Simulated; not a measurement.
# Sc2Si2F8, r2SCAN: a self-consistent calculation at fixed positions

Program: an electronic-structure code (development build), plane waves with its own PAW datasets. The cell is a known structure type with other elements put in, at an estimated volume. It was generated, and needn't be a real material.

## Input

Lengths are in Å, energies in eV and positions fractional. Keys for the starting density, mixing and convergence are left out.

```yaml
crystal:
  lattice:
    - [-3.428736, 3.428736, 3.110877]
    - [3.428736, -3.428736, 3.110877]
    - [3.428736, 3.428736, -3.110877]
  atoms:
    - { symbol: Sc, position: [0.875, 0.125, 0.75] }
    - { symbol: Sc, position: [0.125, 0.875, 0.25] }
    - { symbol: Si, position: [0.375, 0.625, 0.75] }
    - { symbol: Si, position: [0.625, 0.375, 0.25] }
    - { symbol: F, position: [0.2603, 0.1948, 0.0655] }
    - { symbol: F, position: [0.1948, 0.6293, 0.9345] }
    - { symbol: F, position: [0.6293, 0.1948, 0.4345] }
    - { symbol: F, position: [0.1948, 0.2603, 0.5655] }
    - { symbol: F, position: [0.7397, 0.8052, 0.9345] }
    - { symbol: F, position: [0.8052, 0.7397, 0.4345] }
    - { symbol: F, position: [0.3707, 0.8052, 0.5655] }
    - { symbol: F, position: [0.8052, 0.3707, 0.0655] }
kpoints:
  mp_grid: { grid: [4, 4, 4], shift: [0.5, 0.5, 0.5] }
magnetization:
  spin_polarized: false
scf:
  occupations: { method: fermi_dirac }
  lower_state_search: "off"
hamiltonian:
  pseudopotentials: { kind: paw }
  xc: r2scan
basis:
  ecutwfc: 500
```

## Result

- Free energy: -12038.8597 eV per cell, -1003.2383 eV per atom (its zero depends on the PAW datasets)
- Energy extrapolated to zero smearing: -12038.6675 eV per cell
- Valence electrons: 86
- k-points at the start of the run: 11
- Spin: not polarised

Electrons near each atom are the smooth valence density's integral over a sphere (radii in Å: Sc 1.40, Si 1.40, F 0.96). The spheres may overlap, only waves up to 11 Å⁻¹ are summed, and the values aren't ionic charges.

| Atom | Electrons |
|---|---|
| Sc 1 | 9.68 |
| Sc 2 | 9.68 |
| Si 3 | 6.29 |
| Si 4 | 6.29 |
| F 5 | 6.84 |
| F 6 | 6.84 |
| F 7 | 6.84 |
| F 8 | 6.84 |
| F 9 | 6.84 |
| F 10 | 6.84 |
| F 11 | 6.84 |
| F 12 | 6.84 |

Long-wave Fourier components of the smooth valence density, as its integral over the cell times exp(-iG·r), in electrons:

| h k l | d, Å | Re | Im |
|---|---|---|---|
| 0 1 0 | 4.608 | 7.74 | 0.00 |
| 0 1 -1 | 4.608 | -7.74 | 0.00 |
| 1 0 0 | 4.608 | 7.74 | 0.00 |
| 1 0 -1 | 4.608 | 7.74 | 0.00 |
| 1 -1 1 | 3.429 | -23.9 | 0.00 |
| 1 -1 -1 | 3.429 | 23.9 | 0.00 |
| 0 1 1 | 2.751 | -5.11 | 0.00 |
| 0 1 -2 | 2.751 | 5.11 | 0.00 |
| 1 0 1 | 2.751 | 5.11 | 0.00 |
| 1 0 -2 | 2.751 | 5.11 | 0.00 |
| 1 -2 0 | 2.751 | 5.11 | 0.00 |
| 1 -2 1 | 2.751 | 5.11 | 0.00 |
| 2 -1 0 | 2.751 | 5.11 | 0.00 |
| 2 -1 -1 | 2.751 | -5.11 | 0.00 |

This state isn't known to be the ground state.
